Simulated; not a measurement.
# Gd2PtSi4Al6, PBE: a self-consistent calculation at fixed positions

Program: an electronic-structure code (development build), plane waves with its own PAW datasets. The cell is a slab in vacuum. It was generated, and needn't be a real material.

## Input

Lengths are in Å, energies in eV and positions fractional. Keys for the starting density, mixing and convergence are left out.

```yaml
crystal:
  lattice:
    - [17.762838, 0.0, 0.0]
    - [-0.62168, 4.27753, 0.0]
    - [0.0, 0.0, 15.414303]
  atoms:
    - { symbol: Gd, position: [0.299126, 0.359876, 0.046564] }
    - { symbol: Gd, position: [0.701919, 0.53566, 0.015358] }
    - { symbol: Pt, position: [0.007127, 0.73906, 0.15507] }
    - { symbol: Si, position: [0.412325, 0.876499, 0.117594] }
    - { symbol: Si, position: [0.601155, 0.515432, 0.187872] }
    - { symbol: Si, position: [0.2124, 0.323376, 0.217164] }
    - { symbol: Si, position: [0.803069, 0.116494, 0.077405] }
    - { symbol: Al, position: [0.457699, 0.439022, 0.190975] }
    - { symbol: Al, position: [0.556603, 0.983718, 0.103395] }
    - { symbol: Al, position: [0.051931, 0.230486, 0.226189] }
    - { symbol: Al, position: [0.966221, 0.20035, 0.073637] }
    - { symbol: Al, position: [0.151809, 0.771691, 0.148178] }
    - { symbol: Al, position: [0.860284, 0.620388, 0.1592] }
kpoints:
  mp_grid: { grid: [1, 4, 1], shift: [0.5, 0.5, 0.0] }
magnetization:
  spin_polarized: false
scf:
  occupations: { method: fermi_dirac }
  lower_state_search: "off"
hamiltonian:
  pseudopotentials: { kind: paw }
  xc: pbe
basis:
  ecutwfc: 420
```

## Result

- Free energy: -36936.2875 eV per cell, -2841.2529 eV per atom (its zero depends on the PAW datasets)
- Energy extrapolated to zero smearing: -36935.2736 eV per cell
- Valence electrons: 88
- k-points at the start of the run: 2
- Spin: not polarised

Electrons near each atom are the smooth valence density's integral over a sphere (radii in Å: Gd 1.40, Pt 1.40, Si 1.40, Al 1.40). The spheres may overlap, only waves up to 11 Å⁻¹ are summed, and the values aren't ionic charges.

| Atom | Electrons |
|---|---|
| Gd 1 | 15.78 |
| Gd 2 | 15.79 |
| Pt 3 | 17.10 |
| Si 4 | 3.22 |
| Si 5 | 3.05 |
| Si 6 | 2.99 |
| Si 7 | 3.11 |
| Al 8 | 1.94 |
| Al 9 | 1.91 |
| Al 10 | 1.98 |
| Al 11 | 1.88 |
| Al 12 | 1.94 |
| Al 13 | 1.84 |

Long-wave Fourier components of the smooth valence density, as its integral over the cell times exp(-iG·r), in electrons:

| h k l | d, Å | Re | Im |
|---|---|---|---|
| 1 0 0 | 17.578 | 6.45 | -0.77 |
| 0 0 1 | 15.414 | 61.9 | -46.3 |
| 1 0 1 | 11.589 | -6.51 | -8.54 |
| 1 0 -1 | 11.589 | 4.79 | 14.0 |
| 2 0 0 | 8.789 | -6.43 | -1.73 |
| 0 0 2 | 7.707 | 16.5 | -48.5 |
| 2 0 1 | 7.635 | -15.8 | -9.51 |
| 2 0 -1 | 7.635 | -12.6 | 12.2 |
| 1 0 2 | 7.059 | -18.8 | -2.39 |
| 1 0 -2 | 7.059 | -8.96 | 16.7 |
| 3 0 0 | 5.859 | 33.1 | -1.62 |
| 2 0 2 | 5.795 | -25.2 | -3.33 |
| 2 0 -2 | 5.795 | -31.4 | 11.7 |
| 3 0 1 | 5.477 | 28.8 | -14.9 |

This state isn't known to be the ground state.
